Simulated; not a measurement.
# NaBa2ReO6, r2SCAN: a self-consistent calculation at fixed positions

Program: an electronic-structure code (development build), plane waves with its own PAW datasets. The cell is strained, with displaced atoms. It was generated, and needn't be a real material.

## Input

Lengths are in Å, energies in eV and positions fractional. Keys for the starting density, mixing and convergence are left out.

```yaml
crystal:
  lattice:
    - [-0.027632, 3.986453, 3.981901]
    - [4.105326, -0.115885, 4.070153]
    - [4.11235, 4.08173, -0.122909]
  atoms:
    - { symbol: Na, position: [0.525714, 0.527977, 0.505073] }
    - { symbol: Ba, position: [0.257995, 0.238537, 0.268478] }
    - { symbol: Ba, position: [0.735675, 0.765781, 0.736738] }
    - { symbol: Re, position: [0.009311, 0.998337, 0.025164] }
    - { symbol: O, position: [0.743489, 0.229, 0.252422] }
    - { symbol: O, position: [0.196508, 0.759952, 0.237361] }
    - { symbol: O, position: [0.247277, 0.752899, 0.802465] }
    - { symbol: O, position: [0.771579, 0.216501, 0.77301] }
    - { symbol: O, position: [0.221538, 0.210574, 0.802065] }
    - { symbol: O, position: [0.778415, 0.763477, 0.198686] }
kpoints:
  mp_grid: { grid: [4, 4, 4], shift: [0.0, 0.5, 0.5] }
magnetization:
  spin_polarized: false
scf:
  occupations: { method: fermi_dirac, width: 0.0845 }
  lower_state_search: "off"
hamiltonian:
  pseudopotentials: { kind: paw }
  xc: r2scan
basis:
  ecutwfc: 500
```

## Result

- Free energy: -27717.9756 eV per cell, -2771.7976 eV per atom (its zero depends on the PAW datasets)
- Energy extrapolated to zero smearing: -27717.9756 eV per cell
- Valence electrons: 80
- k-points at the start of the run: 32
- Spin: not polarised

Electrons near each atom are the smooth valence density's integral over a sphere (radii in Å: Na 1.40, Ba 1.40, Re 1.40, O 0.95). The spheres may overlap, only waves up to 11 Å⁻¹ are summed, and the values aren't ionic charges.

| Atom | Electrons |
|---|---|
| Na 1 | 8.80 |
| Ba 2 | 7.37 |
| Ba 3 | 7.39 |
| Re 4 | 15.65 |
| O 5 | 5.75 |
| O 6 | 5.97 |
| O 7 | 5.77 |
| O 8 | 5.71 |
| O 9 | 5.86 |
| O 10 | 5.78 |

Long-wave Fourier components of the smooth valence density, as the integral over the cell of the density times exp(-iG·r), in electrons:

| h k l | d, Å | Re | Im |
|---|---|---|---|
| 0 0 1 | 4.821 | 8.48 | -1.71 |
| 0 1 0 | 4.810 | 8.72 | 1.76 |
| 1 0 0 | 4.673 | 6.83 | 1.06 |
| 1 1 1 | 4.631 | 9.63 | 0.94 |
| 0 1 1 | 4.122 | 17.3 | -0.25 |
| 1 0 1 | 4.088 | 17.6 | -5.83 |
| 1 1 0 | 4.083 | 17.5 | -1.11 |
| 0 1 -1 | 2.966 | 13.1 | 0.85 |
| 1 0 -1 | 2.914 | 12.9 | -0.47 |
| 1 -1 0 | 2.910 | 12.3 | -0.91 |
| 1 1 2 | 2.895 | 11.6 | -3.60 |
| 1 2 1 | 2.889 | 11.1 | -4.31 |
| 2 1 1 | 2.817 | 11.1 | -8.26 |
| 1 1 -1 | 2.505 | -3.21 | 2.20 |

This state isn't known to be the ground state.
